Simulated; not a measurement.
# TmPd2Si2, r2SCAN: a self-consistent calculation at fixed positions

Program: an electronic-structure code (development build), plane waves with its own PAW datasets. The cell matches entry 1538946 of the Crystallography Open Database, at 0.980 times its volume per atom.

## Input

Lengths are in Å, energies in eV and positions fractional. Keys for the starting density, mixing and convergence are left out.

```yaml
crystal:
  lattice:
    - [-2.03505997, 2.03505997, 4.90738472]
    - [2.03505997, -2.03505997, 4.90738472]
    - [2.03505997, 2.03505997, -4.90738472]
  atoms:
    - { symbol: Tm, position: [0.0, 0.0, 0.0], spin: 2.0 }
    - { symbol: Pd, position: [0.75, 0.25, 0.5], spin: 1.0 }
    - { symbol: Pd, position: [0.25, 0.75, 0.5], spin: 1.0 }
    - { symbol: Si, position: [0.375, 0.375, 0.0], spin: 0.0 }
    - { symbol: Si, position: [0.625, 0.625, 0.0], spin: 0.0 }
kpoints:
  mp_grid: { grid: [5, 5, 6], shift: [0.0, 0.0, 0.0] }
magnetization:
  spin_polarized: true
scf:
  occupations: { method: fermi_dirac, width: 0.0549 }
hamiltonian:
  pseudopotentials: { kind: paw }
  xc: r2scan
basis:
  ecutwfc: 500
```

## Result

- Free energy: -28176.8984 eV per cell, -5635.3797 eV per atom (its zero depends on the PAW datasets)
- Energy extrapolated to zero smearing: -28176.8738 eV per cell
- Valence electrons: 67
- k-points at the start of the run: 76 (the crystal's symmetry wasn't imposed)
- Spin: collinear
- Total spin moment of the cell: about 1.6 μB

Electrons near each atom are the smooth valence density's integral over a sphere (radii in Å: Tm 1.40, Pd 1.40, Si 1.40). The spheres may overlap, only waves up to 11 Å⁻¹ are summed, and the values aren't ionic charges. The spin moments are the program's own, from other spheres that don't overlap.

| Atom | Electrons | Spin moment, μB |
|---|---|---|
| Tm 1 | 20.75 | 1.65 |
| Pd 2 | 17.76 | 0.00 |
| Pd 3 | 17.76 | 0.00 |
| Si 4 | 3.90 | 0.00 |
| Si 5 | 3.90 | 0.00 |

Long-wave Fourier components of the smooth valence density, as its integral over the cell times exp(-iG·r), in electrons:

| h k l | d, Å | Re | Im |
|---|---|---|---|
| 1 1 -1 | 4.907 | -10.9 | 0.00 |
| 0 1 0 | 3.760 | 15.0 | 0.00 |
| 0 1 -1 | 3.760 | 15.0 | 0.00 |
| 1 0 0 | 3.760 | 15.0 | 0.00 |
| 1 0 -1 | 3.760 | 15.0 | 0.00 |
| 0 0 1 | 2.878 | -5.42 | 0.00 |
| 1 -1 0 | 2.878 | -5.43 | 0.00 |
| 1 2 -2 | 2.550 | 14.9 | 0.00 |
| 1 2 -1 | 2.550 | 14.9 | 0.00 |
| 2 1 -2 | 2.550 | 14.9 | 0.00 |
| 2 1 -1 | 2.550 | 14.9 | 0.00 |
| 0 2 -1 | 2.483 | 33.4 | 0.00 |
| 1 1 0 | 2.483 | 33.4 | 0.00 |
| 1 1 -2 | 2.483 | 33.4 | 0.00 |

This state isn't known to be the ground state. An open f shell has many self-consistent states, and a run often ends in a higher one.
